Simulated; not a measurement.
# O10Sr2CsTa3, r2SCAN: a self-consistent calculation at fixed positions

Program: an electronic-structure code (development build), plane waves with its own PAW datasets. The cell is strained, with displaced atoms. It was generated, and needn't be a real material.

## Input

Lengths are in Å, energies in eV and positions fractional. Keys for the starting density, mixing and convergence are left out.

```yaml
crystal:
  lattice:
    - [3.9625761, 0.00828307, -0.00988166]
    - [0.00828307, 3.99186877, 0.00754623]
    - [-0.03937431, 0.03006858, 15.87701013]
  atoms:
    - { symbol: O, position: [0.97873349, 0.49295874, 0.25405677] }
    - { symbol: O, position: [0.4946837, 0.99948317, 0.25410704] }
    - { symbol: O, position: [0.98733527, 0.50838429, 0.7445707] }
    - { symbol: O, position: [0.4985622, 0.99752191, 0.7432291] }
    - { symbol: Sr, position: [0.49419788, 0.50056018, 0.1459498] }
    - { symbol: Sr, position: [0.5003406, 0.4774306, 0.85715254] }
    - { symbol: O, position: [0.01505853, 0.99373543, 0.39767918] }
    - { symbol: O, position: [0.98868079, 0.98396624, 0.59815299] }
    - { symbol: Cs, position: [0.49974193, 0.52149288, 0.49909363] }
    - { symbol: Ta, position: [0.00136759, 0.01608365, 0.28308644] }
    - { symbol: Ta, position: [0.9756646, 0.98788999, 0.71708022] }
    - { symbol: O, position: [0.00516403, 0.0239986, 0.12658748] }
    - { symbol: O, position: [0.98974997, 0.00142462, 0.86460032] }
    - { symbol: O, position: [0.98811584, 0.49919184, 0.00063952] }
    - { symbol: O, position: [0.5077172, 0.00742716, 0.99785475] }
    - { symbol: Ta, position: [0.0123161, 0.99499123, 0.99635833] }
kpoints:
  mp_grid: { grid: [5, 5, 2], shift: [0.0, 0.0, 0.5] }
magnetization:
  spin_polarized: false
scf:
  occupations: { method: fermi_dirac }
  lower_state_search: "off"
hamiltonian:
  pseudopotentials: { kind: paw }
  xc: r2scan
basis:
  ecutwfc: 500
```

## Result

- Free energy: -48338.9592 eV per cell, -3021.1850 eV per atom (its zero depends on the PAW datasets)
- Energy extrapolated to zero smearing: -48338.9592 eV per cell
- Valence electrons: 128
- k-points at the start of the run: 25
- Spin: not polarised

Electrons near each atom are the smooth valence density's integral over a sphere (radii in Å: O 0.95, Sr 1.40, Cs 1.40, Ta 1.40). The spheres may overlap, only waves up to 11 Å⁻¹ are summed, and the values aren't ionic charges.

| Atom | Electrons |
|---|---|
| O 1 | 5.79 |
| O 2 | 5.80 |
| O 3 | 5.79 |
| O 4 | 5.81 |
| Sr 5 | 8.01 |
| Sr 6 | 8.01 |
| O 7 | 5.70 |
| O 8 | 5.65 |
| Cs 9 | 6.68 |
| Ta 10 | 11.71 |
| Ta 11 | 11.63 |
| O 12 | 5.69 |
| O 13 | 5.70 |
| O 14 | 5.81 |
| O 15 | 5.82 |
| Ta 16 | 11.65 |

Long-wave Fourier components of the smooth valence density, as the integral over the cell of the density times exp(-iG·r), in electrons:

| h k l | d, Å | Re | Im |
|---|---|---|---|
| 0 0 1 | 15.877 | 20.2 | 0.29 |
| 0 0 2 | 7.938 | -15.1 | 0.51 |
| 0 0 3 | 5.292 | 9.76 | 0.56 |
| 0 1 0 | 3.992 | 28.9 | -0.40 |
| 0 0 4 | 3.969 | 25.4 | 0.38 |
| 1 0 0 | 3.962 | 28.6 | 1.91 |
| 0 1 1 | 3.875 | -1.50 | -1.72 |
| 0 1 -1 | 3.868 | 2.54 | -2.82 |
| 1 0 -1 | 3.849 | 2.82 | -0.39 |
| 1 0 1 | 3.840 | -1.56 | 0.04 |
| 0 1 2 | 3.572 | -4.29 | 1.46 |
| 0 1 -2 | 3.561 | -6.12 | 0.46 |
| 1 0 -2 | 3.553 | -5.74 | -2.03 |
| 1 0 2 | 3.538 | -4.51 | -1.63 |

This state isn't known to be the ground state.
